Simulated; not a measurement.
# Ir2Hg4, a composed functional: a self-consistent calculation at fixed positions

Program: an electronic-structure code (development build), plane waves with its own PAW datasets. The cell is a known structure type with other elements put in, at an estimated volume. It was generated, and needn't be a real material.

## Input

Lengths are in Å, energies in eV and positions fractional. Keys for the starting density, mixing and convergence are left out.

```yaml
crystal:
  lattice:
    - [5.88834757, 0.0, 0.0]
    - [0.0, 6.59985916, 0.0]
    - [0.0, 0.0, 3.22774856]
  atoms:
    - { symbol: Ir, position: [0.0, 0.0, 0.0] }
    - { symbol: Ir, position: [0.5, 0.5, 0.5] }
    - { symbol: Hg, position: [0.1875, 0.3579, 0.0027] }
    - { symbol: Hg, position: [0.8125, 0.6421, 0.0027] }
    - { symbol: Hg, position: [0.3125, 0.8579, 0.5027] }
    - { symbol: Hg, position: [0.6875, 0.1421, 0.5027] }
kpoints:
  mp_grid: { grid: [3, 3, 6], shift: [0.5, 0.0, 0.5] }
magnetization:
  spin_polarized: false
scf:
  occupations: { method: fermi_dirac }
  lower_state_search: "off"
hamiltonian:
  pseudopotentials: { kind: paw }
  xc: { exchange: { pbe: 0.21, slater: 0.79 }, correlation: pbesol }
basis:
  ecutwfc: 420
```

## Result

- Free energy: -77425.5919 eV per cell, -12904.2653 eV per atom (its zero depends on the PAW datasets)
- Energy extrapolated to zero smearing: -77425.5292 eV per cell
- Valence electrons: 114
- k-points at the start of the run: 12
- Spin: not polarised

Electrons near each atom are the smooth valence density's integral over a sphere (radii in Å: Ir 1.40, Hg 1.40). The spheres may overlap, only waves up to 11 Å⁻¹ are summed, and the values aren't ionic charges.

| Atom | Electrons |
|---|---|
| Ir 1 | 16.03 |
| Ir 2 | 16.03 |
| Hg 3 | 18.72 |
| Hg 4 | 18.72 |
| Hg 5 | 18.72 |
| Hg 6 | 18.72 |

Long-wave Fourier components of the smooth valence density, as its integral over the cell times exp(-iG·r), in electrons:

| h k l | d, Å | Re | Im |
|---|---|---|---|
| 1 1 0 | 4.394 | 11.1 | 0.00 |
| 1 -1 0 | 4.394 | 11.1 | 0.00 |
| 0 2 0 | 3.300 | 10.2 | 0.00 |
| 2 0 0 | 2.944 | -15.2 | 0.00 |
| 0 1 1 | 2.900 | -11.1 | 0.52 |
| 0 1 -1 | 2.900 | -11.1 | -0.52 |
| 1 2 0 | 2.879 | 43.3 | 0.00 |
| 1 -2 0 | 2.879 | -43.3 | 0.00 |
| 1 0 1 | 2.830 | 36.8 | -0.30 |
| 1 0 -1 | 2.830 | 36.8 | 0.30 |
| 2 1 0 | 2.689 | -24.8 | 0.00 |
| 2 -1 0 | 2.689 | 24.8 | 0.00 |
| 1 1 1 | 2.601 | -31.3 | 0.53 |
| 1 1 -1 | 2.601 | -31.3 | -0.53 |

This state isn't known to be the ground state.
